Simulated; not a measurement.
# Sr3V2O8, a composed functional: a self-consistent calculation at fixed positions

Program: an electronic-structure code (development build), plane waves with its own PAW datasets. The cell is strained, with displaced atoms. It was generated, and needn't be a real material.

## Input

Lengths are in Å, energies in eV and positions fractional. Keys for the starting density, mixing and convergence are left out.

```yaml
crystal:
  lattice:
    - [2.71889768, 1.69135075, 6.45097472]
    - [-2.81779916, 1.71916121, 6.48572937]
    - [-0.02536615, -3.2308878, 6.42484589]
  atoms:
    - { symbol: Sr, position: [0.98561291, 0.0088427, 0.98983606] }
    - { symbol: Sr, position: [0.80247949, 0.80456653, 0.79198484] }
    - { symbol: Sr, position: [0.20236319, 0.19814842, 0.18616621] }
    - { symbol: V, position: [0.58951039, 0.6073723, 0.57995869] }
    - { symbol: V, position: [0.4073306, 0.39256895, 0.41416579] }
    - { symbol: O, position: [0.67534323, 0.67320917, 0.67459267] }
    - { symbol: O, position: [0.31469219, 0.32181538, 0.32833085] }
    - { symbol: O, position: [0.70964054, 0.24102516, 0.74869092] }
    - { symbol: O, position: [0.72388553, 0.72907283, 0.2541451] }
    - { symbol: O, position: [0.23927537, 0.73938289, 0.72653529] }
    - { symbol: O, position: [0.26261227, 0.76739524, 0.2701676] }
    - { symbol: O, position: [0.75731573, 0.26262472, 0.27360505] }
    - { symbol: O, position: [0.28378296, 0.25496419, 0.75714006] }
kpoints:
  mp_grid: { grid: [4, 4, 4], shift: [0.5, 0.5, 0.5] }
magnetization:
  spin_polarized: false
scf:
  occupations: { method: cold, width: 0.0395 }
  lower_state_search: "off"
hamiltonian:
  pseudopotentials: { kind: paw }
  xc: { exchange: { rpw86: 0.15, slater: 0.85 }, correlation: pbe }
basis:
  ecutwfc: 420
```

## Result

- Free energy: -20413.5424 eV per cell, -1570.2725 eV per atom (its zero depends on the PAW datasets)
- Energy extrapolated to zero smearing: -20413.5424 eV per cell
- Valence electrons: 104
- k-points at the start of the run: 32
- Spin: not polarised

Electrons near each atom are the smooth valence density's integral over a sphere (radii in Å: Sr 1.40, V 1.40, O 0.95). The spheres may overlap, only waves up to 11 Å⁻¹ are summed, and the values aren't ionic charges.

| Atom | Electrons |
|---|---|
| Sr 1 | 8.08 |
| Sr 2 | 8.06 |
| Sr 3 | 8.09 |
| V 4 | 16.31 |
| V 5 | 15.71 |
| O 6 | 5.78 |
| O 7 | 5.75 |
| O 8 | 5.68 |
| O 9 | 5.87 |
| O 10 | 5.76 |
| O 11 | 5.64 |
| O 12 | 5.75 |
| O 13 | 5.76 |

Long-wave Fourier components of the smooth valence density, as its integral over the cell times exp(-iG·r), in electrons:

| h k l | d, Å | Re | Im |
|---|---|---|---|
| 1 1 1 | 6.453 | 0.52 | 0.76 |
| 0 0 1 | 4.762 | -13.9 | 0.55 |
| 0 1 0 | 4.726 | -10.4 | -0.57 |
| 1 0 0 | 4.665 | -14.1 | 0.11 |
| 1 1 0 | 4.429 | 6.71 | 0.65 |
| 0 1 1 | 4.310 | 8.21 | -1.17 |
| 1 0 1 | 4.301 | 9.21 | -0.26 |
| 1 2 1 | 3.460 | -17.6 | -0.78 |
| 1 1 2 | 3.425 | -15.1 | 0.62 |
| 2 1 1 | 3.407 | -14.7 | 0.12 |
| 2 2 2 | 3.226 | -21.9 | 1.14 |
| 2 2 1 | 3.073 | 20.1 | 0.66 |
| 1 2 2 | 3.019 | 20.6 | 2.25 |
| 2 1 2 | 2.997 | 19.2 | 2.91 |

This state isn't known to be the ground state.
